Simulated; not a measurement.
# Sb2GdCo2, PBE: a self-consistent calculation at fixed positions

Program: an electronic-structure code (development build), plane waves with its own PAW datasets. The cell is a known structure type with other elements put in, then strained and with its atoms displaced. It was generated, and needn't be a real material.

## Input

Lengths are in Å, energies in eV and positions fractional. Keys for the starting density, mixing and convergence are left out.

```yaml
crystal:
  lattice:
    - [-0.072146, 4.27887, 0.045828]
    - [4.300181, -0.072146, 0.164129]
    - [1.889946, 2.040796, -5.637108]
  atoms:
    - { symbol: Sb, position: [0.378671, 0.359835, 0.251151] }
    - { symbol: Sb, position: [0.626206, 0.638354, 0.746476] }
    - { symbol: Gd, position: [0.998772, 0.004727, 0.99451] }
    - { symbol: Co, position: [0.736019, 0.25191, 0.48015] }
    - { symbol: Co, position: [0.244365, 0.758153, 0.505593] }
kpoints:
  mp_grid: { grid: [5, 5, 3], shift: [0.0, 0.0, 0.5] }
magnetization:
  spin_polarized: false
scf:
  occupations: { method: fermi_dirac }
  lower_state_search: "off"
hamiltonian:
  pseudopotentials: { kind: paw }
  xc: pbe
basis:
  ecutwfc: 420
```

## Result

- Free energy: -32548.0667 eV per cell, -6509.6133 eV per atom (its zero depends on the PAW datasets)
- Energy extrapolated to zero smearing: -32547.5571 eV per cell
- Valence electrons: 82
- k-points at the start of the run: 38
- Spin: not polarised

Electrons near each atom are the smooth valence density's integral over a sphere (radii in Å: Sb 1.40, Gd 1.40, Co 1.39). The spheres may overlap, only waves up to 11 Å⁻¹ are summed, and the values aren't ionic charges.

| Atom | Electrons |
|---|---|
| Sb 1 | 13.35 |
| Sb 2 | 13.32 |
| Gd 3 | 15.81 |
| Co 4 | 16.64 |
| Co 5 | 16.61 |

Long-wave Fourier components of the smooth valence density, as its integral over the cell times exp(-iG·r), in electrons:

| h k l | d, Å | Re | Im |
|---|---|---|---|
| 0 0 1 | 5.728 | -16.3 | -0.87 |
| 0 1 0 | 4.123 | -0.46 | -0.49 |
| 1 0 0 | 4.037 | -3.34 | 0.30 |
| 1 0 1 | 3.976 | 0.91 | 0.98 |
| 0 1 1 | 3.918 | -6.35 | -0.19 |
| 1 -1 0 | 3.082 | 3.30 | -2.38 |
| 1 1 1 | 2.977 | 3.10 | -1.79 |
| 0 1 -1 | 2.969 | 25.7 | -0.81 |
| 1 0 -1 | 2.882 | 21.0 | -0.57 |
| 0 0 2 | 2.864 | 17.1 | 2.63 |
| 1 0 2 | 2.816 | 17.7 | 0.06 |
| 1 -1 1 | 2.759 | 31.7 | 4.06 |
| 0 1 2 | 2.748 | 24.9 | 0.85 |
| 1 1 0 | 2.721 | 32.2 | 0.53 |

This state isn't known to be the ground state.
